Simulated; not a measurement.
# Tm2H4, PBE +U: a self-consistent calculation at fixed positions

Program: an electronic-structure code (development build), plane waves with its own PAW datasets. The cell is a known structure type with other elements put in, at an estimated volume. It was generated, and needn't be a real material.

## Input

Lengths are in Å, energies in eV and positions fractional. Keys for the starting density, mixing and convergence are left out.

```yaml
crystal:
  lattice:
    - [0.0, 2.6078725, 2.6078725]
    - [2.6078725, 0.0, 2.6078725]
    - [5.215745, 5.215745, 0.0]
  atoms:
    - { symbol: Tm, position: [0.0, 0.0, 0.0], spin: 2.0 }
    - { symbol: Tm, position: [0.0, 0.0, 0.5], spin: 2.0 }
    - { symbol: H, position: [0.25, 0.25, 0.125] }
    - { symbol: H, position: [0.25, 0.25, 0.625] }
    - { symbol: H, position: [0.75, 0.75, 0.375] }
    - { symbol: H, position: [0.75, 0.75, 0.875] }
kpoints:
  mp_grid: { grid: [6, 6, 3], shift: [0.0, 0.0, 0.0] }
magnetization:
  spin_polarized: true
scf:
  occupations: { method: fermi_dirac }
hamiltonian:
  pseudopotentials: { kind: paw }
  xc: pbe
  hubbard:
    projectors: all-electron-ortho-atomic
    sites: [{ species: Tm, l: f, u_eff: 5.09 }]
basis:
  ecutwfc: 420
```

## Result

- Free energy: -25888.8853 eV per cell, -4314.8142 eV per atom (its zero depends on the PAW datasets)
- Energy extrapolated to zero smearing: -25888.8168 eV per cell
- Valence electrons: 50
- k-points at the start of the run: 16
- Spin: collinear
- Total spin moment of the cell: about 2.6 μB

Electrons near each atom are the smooth valence density's integral over a sphere (radii in Å: Tm 1.40, H 0.66). The spheres may overlap, only waves up to 11 Å⁻¹ are summed, and the values aren't ionic charges. The spin moments are the program's own, from other spheres that don't overlap.

| Atom | Electrons | Spin moment, μB |
|---|---|---|
| Tm 1 | 20.94 | 1.34 |
| Tm 2 | 20.94 | 1.34 |
| H 3 | 0.68 | 0.00 |
| H 4 | 0.68 | 0.00 |
| H 5 | 0.68 | 0.00 |
| H 6 | 0.68 | 0.00 |

Long-wave Fourier components of the smooth valence density, as its integral over the cell times exp(-iG·r), in electrons:

| h k l | d, Å | Re | Im |
|---|---|---|---|
| 0 0 2 | 3.011 | 31.7 | 0.00 |
| 0 1 0 | 3.011 | 31.7 | 0.00 |
| 1 0 0 | 3.011 | 31.7 | 0.00 |
| 1 1 2 | 3.011 | 31.7 | 0.00 |
| 0 1 2 | 2.608 | 26.2 | 0.00 |
| 1 0 2 | 2.608 | 26.2 | 0.00 |
| 1 1 0 | 2.608 | 26.2 | 0.00 |
| 0 1 -2 | 1.844 | 23.2 | 0.00 |
| 1 0 -2 | 1.844 | 23.2 | 0.00 |
| 1 1 4 | 1.844 | 23.2 | 0.00 |
| 1 2 2 | 1.844 | 23.2 | 0.00 |
| 1 -1 0 | 1.844 | 23.2 | 0.00 |
| 2 1 2 | 1.844 | 23.2 | 0.00 |
| 0 1 4 | 1.573 | 17.5 | 0.00 |

A later search on this cell and these settings reached a lower state, so the state above isn't the ground state. An open f shell has many self-consistent states, and a run often ends in a higher one.
